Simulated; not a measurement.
# PbNiF6, r2SCAN +U: a self-consistent calculation at fixed positions

Program: an electronic-structure code (development build), plane waves with its own PAW datasets. The cell is strained, with displaced atoms. It was generated, and needn't be a real material.

## Input

Lengths are in Å, energies in eV and positions fractional. Keys for the starting density, mixing and convergence are left out.

```yaml
crystal:
  lattice:
    - [2.443108, 4.293161, -0.163528]
    - [-2.75833, 4.475154, -0.053035]
    - [0.006103, -3.034762, 4.71132]
  atoms:
    - { symbol: Pb, position: [0.481044, 0.519927, 0.511486] }
    - { symbol: Ni, position: [0.027379, 0.03746, 0.02186] }
    - { symbol: F, position: [0.25933, 0.575094, 0.771647] }
    - { symbol: F, position: [0.896441, 0.286351, 0.78819] }
    - { symbol: F, position: [0.651201, 0.900258, 0.751351] }
    - { symbol: F, position: [0.761084, 0.352851, 0.242602] }
    - { symbol: F, position: [0.109925, 0.73256, 0.22266] }
    - { symbol: F, position: [0.418628, 0.105692, 0.254469] }
kpoints:
  mp_grid: { grid: [5, 4, 4], shift: [0.5, 0.0, 0.5] }
magnetization:
  spin_polarized: true
scf:
  occupations: { method: fermi_dirac }
hamiltonian:
  pseudopotentials: { kind: paw }
  xc: r2scan
  hubbard: { projectors: atomic, sites: [{ species: Ni, l: d, u_eff: 6.68 }] }
basis:
  ecutwfc: 500
```

## Result

- Free energy: -22622.8513 eV per cell, -2827.8564 eV per atom (its zero depends on the PAW datasets)
- Energy extrapolated to zero smearing: -22622.8513 eV per cell
- Valence electrons: 74
- k-points at the start of the run: 40
- Spin: collinear
- Total spin moment of the cell: about 2.0 μB

Electrons near each atom are the smooth valence density's integral over a sphere (radii in Å: Pb 1.40, Ni 1.38, F 0.96). The spheres may overlap, only waves up to 11 Å⁻¹ are summed, and the values aren't ionic charges. The spin moments are the program's own, from other spheres that don't overlap.

| Atom | Electrons | Spin moment, μB |
|---|---|---|
| Pb 1 | 12.17 | 0.01 |
| Ni 2 | 17.86 | 1.73 |
| F 3 | 6.70 | 0.02 |
| F 4 | 6.76 | 0.02 |
| F 5 | 6.75 | 0.01 |
| F 6 | 6.76 | 0.02 |
| F 7 | 6.74 | 0.02 |
| F 8 | 6.81 | 0.02 |

Eigenvalues of the Hubbard occupation matrices (spin up; spin down):

- Ni 2 3d: 0.99 1.00 1.00 1.00 1.00; 0.10 0.14 1.00 1.00 1.00

Long-wave Fourier components of the smooth valence density, as its integral over the cell times exp(-iG·r), in electrons:

| h k l | d, Å | Re | Im |
|---|---|---|---|
| 0 0 1 | 4.631 | 8.92 | -1.52 |
| 0 1 0 | 4.393 | 3.64 | -4.62 |
| 1 1 -1 | 4.233 | 6.80 | -2.32 |
| 1 0 0 | 4.059 | 6.18 | -1.78 |
| 0 1 -1 | 3.818 | 25.1 | 0.23 |
| 1 0 -1 | 3.781 | 28.4 | -0.07 |
| 1 1 0 | 3.618 | 23.4 | -2.17 |
| 0 1 1 | 2.792 | 14.7 | -8.12 |
| 1 1 -2 | 2.790 | 16.5 | -4.05 |
| 1 0 1 | 2.629 | 17.3 | -2.77 |
| 1 2 -1 | 2.623 | 4.63 | -5.76 |
| 1 -1 0 | 2.594 | 3.03 | 4.29 |
| 2 1 -1 | 2.466 | 3.18 | -1.69 |
| 1 0 -2 | 2.408 | 6.85 | -1.86 |

This state isn't known to be the ground state.
